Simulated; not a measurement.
# Bi2Ba2Se8B2, r2SCAN: a self-consistent calculation at fixed positions

Program: an electronic-structure code (development build), plane waves with its own PAW datasets. The cell is a known structure type with other elements put in, then strained and with its atoms displaced. It was generated, and needn't be a real material.

## Input

Lengths are in Å, energies in eV and positions fractional. Keys for the starting density, mixing and convergence are left out.

```yaml
crystal:
  lattice:
    - [0.048946, 6.473373, 0.065292]
    - [7.650866, -3.177955, 0.033703]
    - [1.491625, -0.065492, -7.651179]
  atoms:
    - { symbol: Bi, position: [0.446003, 0.901103, 0.256026] }
    - { symbol: Bi, position: [0.549132, 0.099144, 0.745816] }
    - { symbol: Ba, position: [0.828194, 0.63433, 0.694137] }
    - { symbol: Ba, position: [0.171941, 0.361688, 0.312988] }
    - { symbol: Se, position: [0.348014, 0.683881, 0.547921] }
    - { symbol: Se, position: [0.66463, 0.323519, 0.447701] }
    - { symbol: Se, position: [0.965485, 0.929492, 0.323223] }
    - { symbol: Se, position: [0.039043, 0.075437, 0.678645] }
    - { symbol: Se, position: [0.6078, 0.719528, 0.070692] }
    - { symbol: Se, position: [0.892038, 0.285965, 0.929815] }
    - { symbol: Se, position: [0.38859, 0.280552, 0.934792] }
    - { symbol: Se, position: [0.104056, 0.718024, 0.06145] }
    - { symbol: B, position: [0.904093, 0.794155, 0.157776] }
    - { symbol: B, position: [0.101721, 0.19907, 0.843048] }
kpoints:
  mp_grid: { grid: [3, 3, 3], shift: [0.5, 0.5, 0.0] }
magnetization:
  spin_polarized: false
scf:
  occupations: { method: fermi_dirac }
  lower_state_search: "off"
hamiltonian:
  pseudopotentials: { kind: paw }
  xc: r2scan
basis:
  ecutwfc: 500
```

## Result

- Free energy: -80901.1820 eV per cell, -5778.6559 eV per atom (its zero depends on the PAW datasets)
- Energy extrapolated to zero smearing: -80901.1819 eV per cell
- Valence electrons: 184
- k-points at the start of the run: 14
- Spin: not polarised

Electrons near each atom are the smooth valence density's integral over a sphere (radii in Å: Bi 1.40, Ba 1.40, Se 1.40, B 1.15). The spheres may overlap, only waves up to 11 Å⁻¹ are summed, and the values aren't ionic charges.

| Atom | Electrons |
|---|---|
| Bi 1 | 12.74 |
| Bi 2 | 12.72 |
| Ba 3 | 7.31 |
| Ba 4 | 7.31 |
| Se 5 | 15.07 |
| Se 6 | 15.03 |
| Se 7 | 15.38 |
| Se 8 | 15.47 |
| Se 9 | 15.27 |
| Se 10 | 15.28 |
| Se 11 | 15.30 |
| Se 12 | 15.34 |
| B 13 | 3.41 |
| B 14 | 3.49 |

Long-wave Fourier components of the smooth valence density, as its integral over the cell times exp(-iG·r), in electrons:

| h k l | d, Å | Re | Im |
|---|---|---|---|
| 0 0 1 | 7.663 | 8.98 | 0.09 |
| 0 1 0 | 7.545 | 14.5 | -0.16 |
| 1 0 0 | 5.989 | 0.01 | -0.16 |
| 0 1 1 | 5.948 | 27.7 | -0.02 |
| 1 -1 0 | 5.908 | -1.75 | -0.60 |
| 0 1 -1 | 4.943 | -39.4 | 0.17 |
| 1 -1 -1 | 4.897 | 0.20 | -0.68 |
| 1 0 1 | 4.848 | 1.36 | 0.30 |
| 1 0 -1 | 4.599 | 5.13 | -1.05 |
| 1 -1 1 | 4.488 | 4.97 | -1.64 |
| 1 1 0 | 4.008 | 21.0 | -2.63 |
| 1 -2 0 | 3.936 | 22.5 | 0.30 |
| 0 0 2 | 3.831 | 10.1 | 1.65 |
| 0 2 0 | 3.773 | -44.3 | 0.68 |

This state isn't known to be the ground state.
